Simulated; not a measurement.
# HfF3, PBE: a self-consistent calculation at fixed positions

Program: an electronic-structure code (development build), plane waves with its own PAW datasets. The system is an isolated atom, molecule or cluster in a periodic box.

## Input

Lengths are in Å, energies in eV and positions fractional. Keys for the starting density, mixing and convergence are left out.

```yaml
crystal:
  lattice:
    - [11.910259, 0.0, 0.0]
    - [0.0, 13.921214, 0.0]
    - [0.0, 0.0, 13.855321]
  atoms:
    - { symbol: Hf, position: [0.505759783, 0.480214732, 0.518249729] }
    - { symbol: F, position: [0.565159506, 0.627973323, 0.546844084] }
    - { symbol: F, position: [0.434840494, 0.451319091, 0.373795968] }
    - { symbol: F, position: [0.521183137, 0.372026677, 0.626204032] }
kpoints:
  mp_grid: { grid: [1, 1, 1], shift: [0.0, 0.0, 0.0] }
magnetization:
  spin_polarized: true
scf:
  occupations: { method: fermi_dirac, width: 0.0249 }
hamiltonian:
  pseudopotentials: { kind: paw }
  xc: pbe
basis:
  ecutwfc: 420
```

## Result

- Free energy: -18147.2806 eV per cell, -4536.8202 eV per atom (its zero depends on the PAW datasets)
- Energy extrapolated to zero smearing: -18147.2806 eV per cell
- Valence electrons: 47
- k-points at the start of the run: 1
- Spin: collinear
- Total spin moment of the cell: about 1.0 μB

Electrons near each atom are the smooth valence density's integral over a sphere (radii in Å: Hf 1.40, F 0.96). The spheres may overlap, only waves up to 11 Å⁻¹ are summed, and the values aren't ionic charges. The spin moments are the program's own, from other spheres that don't overlap.

| Atom | Electrons | Spin moment, μB |
|---|---|---|
| Hf 1 | 23.55 | 0.25 |
| F 2 | 6.59 | -0.01 |
| F 3 | 6.60 | -0.01 |
| F 4 | 6.61 | -0.01 |

Long-wave Fourier components of the smooth valence density, as its integral over the cell times exp(-iG·r), in electrons:

| h k l | d, Å | Re | Im |
|---|---|---|---|
| 0 1 0 | 13.921 | -41.2 | -5.19 |
| 0 0 1 | 13.855 | -41.4 | 4.88 |
| 1 0 0 | 11.910 | -44.6 | 1.83 |
| 0 1 1 | 9.820 | 37.6 | 0.31 |
| 0 1 -1 | 9.820 | 35.6 | 5.94 |
| 1 1 0 | 9.050 | 37.1 | 4.51 |
| 1 -1 0 | 9.050 | 41.3 | -6.03 |
| 1 0 1 | 9.032 | 35.7 | -7.21 |
| 1 0 -1 | 9.032 | 42.9 | 2.73 |
| 1 1 1 | 7.577 | -31.1 | 1.47 |
| 1 1 -1 | 7.577 | -34.8 | -5.51 |
| 1 -1 1 | 7.577 | -32.6 | 7.04 |
| 1 -1 -1 | 7.577 | -41.0 | 2.07 |
| 0 2 0 | 6.961 | 27.5 | 9.64 |

This state isn't known to be the ground state.
